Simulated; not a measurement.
# EuB2Rh2, PBE: a self-consistent calculation at fixed positions

Program: an electronic-structure code (development build), plane waves with its own PAW datasets. The cell is a known structure type with other elements put in, then strained and with its atoms displaced. It was generated, and needn't be a real material.

## Input

Lengths are in Å, energies in eV and positions fractional. Keys for the starting density, mixing and convergence are left out.

```yaml
crystal:
  lattice:
    - [0.051105, 3.611323, -0.017716]
    - [3.576623, 0.051105, 0.090151]
    - [1.702027, 1.853191, -4.617636]
  atoms:
    - { symbol: Eu, position: [0.992914, 0.005368, 0.005689] }
    - { symbol: B, position: [0.343592, 0.321617, 0.286152] }
    - { symbol: B, position: [0.64181, 0.607095, 0.72986] }
    - { symbol: Rh, position: [0.773996, 0.245161, 0.501426] }
    - { symbol: Rh, position: [0.290737, 0.77147, 0.499756] }
kpoints:
  mp_grid: { grid: [5, 5, 4], shift: [0.5, 0.5, 0.0] }
magnetization:
  spin_polarized: false
scf:
  occupations: { method: fermi_dirac }
  lower_state_search: "off"
hamiltonian:
  pseudopotentials: { kind: paw }
  xc: pbe
basis:
  ecutwfc: 420
```

## Result

- Free energy: -21878.7886 eV per cell, -4375.7577 eV per atom (its zero depends on the PAW datasets)
- Energy extrapolated to zero smearing: -21878.4072 eV per cell
- Valence electrons: 57
- k-points at the start of the run: 51
- Spin: not polarised

Electrons near each atom are the smooth valence density's integral over a sphere (radii in Å: Eu 1.40, B 1.15, Rh 1.40). The spheres may overlap, only waves up to 11 Å⁻¹ are summed, and the values aren't ionic charges.

| Atom | Electrons |
|---|---|
| Eu 1 | 15.01 |
| B 2 | 3.42 |
| B 3 | 3.24 |
| Rh 4 | 17.29 |
| Rh 5 | 17.27 |

Long-wave Fourier components of the smooth valence density, as its integral over the cell times exp(-iG·r), in electrons:

| h k l | d, Å | Re | Im |
|---|---|---|---|
| 0 0 1 | 4.649 | -15.5 | -0.33 |
| 0 1 0 | 3.391 | 10.6 | -0.94 |
| 1 0 1 | 3.378 | 9.46 | -0.11 |
| 1 0 0 | 3.353 | 7.45 | 0.63 |
| 0 1 1 | 3.281 | 6.54 | -1.01 |
| 1 1 1 | 2.577 | -7.46 | 5.07 |
| 1 -1 0 | 2.503 | -7.85 | 2.97 |
| 0 1 -1 | 2.401 | 7.59 | 0.52 |
| 1 0 2 | 2.364 | 8.18 | -0.13 |
| 1 0 -1 | 2.339 | 9.73 | 0.53 |
| 0 0 2 | 2.325 | 22.0 | -0.46 |
| 0 1 2 | 2.286 | 9.55 | -0.65 |
| 1 1 0 | 2.281 | 22.0 | -4.11 |
| 1 -1 1 | 2.244 | 22.2 | -2.08 |

This state isn't known to be the ground state.
